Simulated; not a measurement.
# Pr2Mn4Si4, PBE: a self-consistent calculation at fixed positions

Program: an electronic-structure code (development build), plane waves with its own PAW datasets. The cell is disordered. It was generated, and needn't be a real material.

## Input

Lengths are in Å, energies in eV and positions fractional. Keys for the starting density, mixing and convergence are left out.

```yaml
crystal:
  lattice:
    - [6.40394, -0.128144, 0.322417]
    - [-0.418571, 4.371505, -1.974424]
    - [-0.836187, 4.299096, 4.818396]
  atoms:
    - { symbol: Pr, position: [0.323226, 0.747258, 0.626875] }
    - { symbol: Pr, position: [0.222356, 0.093397, 0.002825] }
    - { symbol: Mn, position: [0.54825, 0.687223, 0.058022] }
    - { symbol: Mn, position: [0.844924, 0.643999, 0.361862] }
    - { symbol: Mn, position: [0.896898, 0.095103, 0.498353] }
    - { symbol: Mn, position: [0.186955, 0.466381, 0.281458] }
    - { symbol: Si, position: [0.795968, 0.319996, 0.093428] }
    - { symbol: Si, position: [0.881007, 0.379161, 0.749195] }
    - { symbol: Si, position: [0.545185, 0.232804, 0.348982] }
    - { symbol: Si, position: [0.864695, 0.777922, 0.864372] }
kpoints:
  mp_grid: { grid: [3, 4, 3], shift: [0.5, 0.0, 0.5] }
magnetization:
  spin_polarized: false
scf:
  occupations: { method: fermi_dirac }
  lower_state_search: "off"
hamiltonian:
  pseudopotentials: { kind: paw }
  xc: pbe
basis:
  ecutwfc: 420
```

## Result

- Free energy: -32003.3018 eV per cell, -3200.3302 eV per atom (its zero depends on the PAW datasets)
- Energy extrapolated to zero smearing: -32002.7855 eV per cell
- Valence electrons: 102
- k-points at the start of the run: 19
- Spin: not polarised

Electrons near each atom are the smooth valence density's integral over a sphere (radii in Å: Pr 1.40, Mn 1.40, Si 1.40). The spheres may overlap, only waves up to 11 Å⁻¹ are summed, and the values aren't ionic charges.

| Atom | Electrons |
|---|---|
| Pr 1 | 10.46 |
| Pr 2 | 10.56 |
| Mn 3 | 14.60 |
| Mn 4 | 14.50 |
| Mn 5 | 14.68 |
| Mn 6 | 14.37 |
| Si 7 | 3.73 |
| Si 8 | 3.65 |
| Si 9 | 3.54 |
| Si 10 | 3.70 |

Long-wave Fourier components of the smooth valence density, as its integral over the cell times exp(-iG·r), in electrons:

| h k l | d, Å | Re | Im |
|---|---|---|---|
| 1 0 0 | 6.347 | 10.2 | -0.60 |
| 0 0 1 | 6.182 | -6.58 | -20.4 |
| 1 0 -1 | 4.591 | -22.1 | -4.73 |
| 0 1 0 | 4.560 | -9.48 | 12.0 |
| 0 1 1 | 4.339 | -1.21 | 20.7 |
| 1 0 1 | 4.282 | -17.7 | -13.4 |
| 1 -1 0 | 3.890 | 8.48 | 15.8 |
| 1 -1 -1 | 3.847 | 8.59 | 1.88 |
| 1 1 0 | 3.541 | -1.61 | -11.4 |
| 1 1 1 | 3.365 | -0.68 | -0.33 |
| 0 1 -1 | 3.237 | -3.28 | -12.8 |
| 2 0 0 | 3.174 | -9.05 | 11.7 |
| 0 0 2 | 3.091 | 11.6 | 2.99 |
| 0 1 2 | 3.009 | 25.0 | -7.44 |

This state isn't known to be the ground state.
